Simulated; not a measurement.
# IrSe2, PBE: a self-consistent calculation at fixed positions

Program: an electronic-structure code (development build), plane waves with its own PAW datasets. The cell is a known structure type with other elements put in, then strained and with its atoms displaced. It was generated, and needn't be a real material.

## Input

Lengths are in Å, energies in eV and positions fractional. Keys for the starting density, mixing and convergence are left out.

```yaml
crystal:
  lattice:
    - [1.911431, 3.282256, 0.020055]
    - [-1.914382, 3.283959, -0.016503]
    - [0.051877, 0.00291, 5.436459]
  atoms:
    - { symbol: Ir, position: [0.034127, 0.983844, 0.010378] }
    - { symbol: Se, position: [0.389289, 0.321091, 0.271729] }
    - { symbol: Se, position: [0.77506, 0.615201, 0.790599] }
kpoints:
  mp_grid: { grid: [5, 5, 4], shift: [0.5, 0.0, 0.5] }
magnetization:
  spin_polarized: true
scf:
  occupations: { method: fermi_dirac }
hamiltonian:
  pseudopotentials: { kind: paw }
  xc: pbe
basis:
  ecutwfc: 420
```

## Result

- Free energy: -22873.9873 eV per cell, -7624.6624 eV per atom (its zero depends on the PAW datasets)
- Energy extrapolated to zero smearing: -22873.9517 eV per cell
- Valence electrons: 49
- k-points at the start of the run: 50
- Spin: collinear, with every site's spin moment under 0.01 μB

Electrons near each atom are the smooth valence density's integral over a sphere (radii in Å: Ir 1.40, Se 1.40). The spheres may overlap, only waves up to 11 Å⁻¹ are summed, and the values aren't ionic charges.

| Atom | Electrons |
|---|---|
| Ir 1 | 16.00 |
| Se 2 | 14.92 |
| Se 3 | 15.11 |

Long-wave Fourier components of the smooth valence density, as its integral over the cell times exp(-iG·r), in electrons:

| h k l | d, Å | Re | Im |
|---|---|---|---|
| 0 0 1 | 5.436 | 15.8 | -1.26 |
| 0 1 0 | 3.307 | -2.76 | -1.66 |
| 1 0 0 | 3.304 | 3.56 | 1.67 |
| 1 1 0 | 3.283 | -0.91 | 2.60 |
| 0 1 -1 | 2.845 | 23.9 | 7.66 |
| 1 0 1 | 2.845 | -6.09 | 10.5 |
| 1 1 1 | 2.812 | 23.7 | -9.83 |
| 1 1 -1 | 2.809 | -8.75 | 1.75 |
| 0 1 1 | 2.805 | -7.99 | 0.26 |
| 1 0 -1 | 2.802 | 27.1 | -7.30 |
| 0 0 2 | 2.718 | -9.68 | 6.51 |
| 1 0 2 | 2.117 | 8.30 | -5.16 |
| 0 1 -2 | 2.116 | 15.5 | 7.72 |
| 1 1 2 | 2.095 | 13.7 | -8.10 |

This state isn't known to be the ground state.
